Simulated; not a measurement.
# TiKCl3, r2SCAN: a self-consistent calculation at fixed positions

Program: an electronic-structure code (development build), plane waves with its own PAW datasets. The cell is a known structure type with other elements put in, at an estimated volume. It was generated, and needn't be a real material.

## Input

Lengths are in Å, energies in eV and positions fractional. Keys for the starting density, mixing and convergence are left out.

```yaml
crystal:
  lattice:
    - [4.78097584, 0.0, 0.0]
    - [0.0, 4.78097584, 0.0]
    - [0.0, 0.0, 4.78097584]
  atoms:
    - { symbol: Ti, position: [0.0, 0.0, 0.0] }
    - { symbol: K, position: [0.5, 0.5, 0.5] }
    - { symbol: Cl, position: [0.5, 0.0, 0.0] }
    - { symbol: Cl, position: [0.0, 0.5, 0.0] }
    - { symbol: Cl, position: [0.0, 0.0, 0.5] }
kpoints:
  mp_grid: { grid: [4, 4, 4], shift: [0.5, 0.5, 0.5] }
magnetization:
  spin_polarized: false
scf:
  occupations: { method: fermi_dirac, width: 0.0315 }
  lower_state_search: "off"
hamiltonian:
  pseudopotentials: { kind: paw }
  xc: r2scan
basis:
  ecutwfc: 500
```

## Result

- Free energy: -7306.2766 eV per cell, -1461.2553 eV per atom (its zero depends on the PAW datasets)
- Energy extrapolated to zero smearing: -7306.2565 eV per cell
- Valence electrons: 42
- k-points at the start of the run: 4
- Spin: not polarised

Electrons near each atom are the smooth valence density's integral over a sphere (radii in Å: Ti 1.40, K 1.40, Cl 1.28). The spheres may overlap, only waves up to 11 Å⁻¹ are summed, and the values aren't ionic charges.

| Atom | Electrons |
|---|---|
| Ti 1 | 11.12 |
| K 2 | 7.81 |
| Cl 3 | 6.36 |
| Cl 4 | 6.36 |
| Cl 5 | 6.36 |

Long-wave Fourier components of the smooth valence density, as its integral over the cell times exp(-iG·r), in electrons:

| h k l | d, Å | Re | Im |
|---|---|---|---|
| 0 0 1 | 4.781 | 8.10 | 0.00 |
| 0 1 0 | 4.781 | 8.10 | 0.00 |
| 1 0 0 | 4.781 | 8.10 | 0.00 |
| 0 1 1 | 3.381 | 9.37 | 0.00 |
| 0 1 -1 | 3.381 | 9.37 | 0.00 |
| 1 0 1 | 3.381 | 9.37 | 0.00 |
| 1 0 -1 | 3.381 | 9.37 | 0.00 |
| 1 1 0 | 3.381 | 9.37 | 0.00 |
| 1 -1 0 | 3.381 | 9.37 | 0.00 |
| 1 1 1 | 2.760 | -7.11 | 0.00 |
| 1 1 -1 | 2.760 | -7.11 | 0.00 |
| 1 -1 1 | 2.760 | -7.11 | 0.00 |
| 1 -1 -1 | 2.760 | -7.11 | 0.00 |
| 0 0 2 | 2.390 | 16.9 | 0.00 |

This state isn't known to be the ground state.
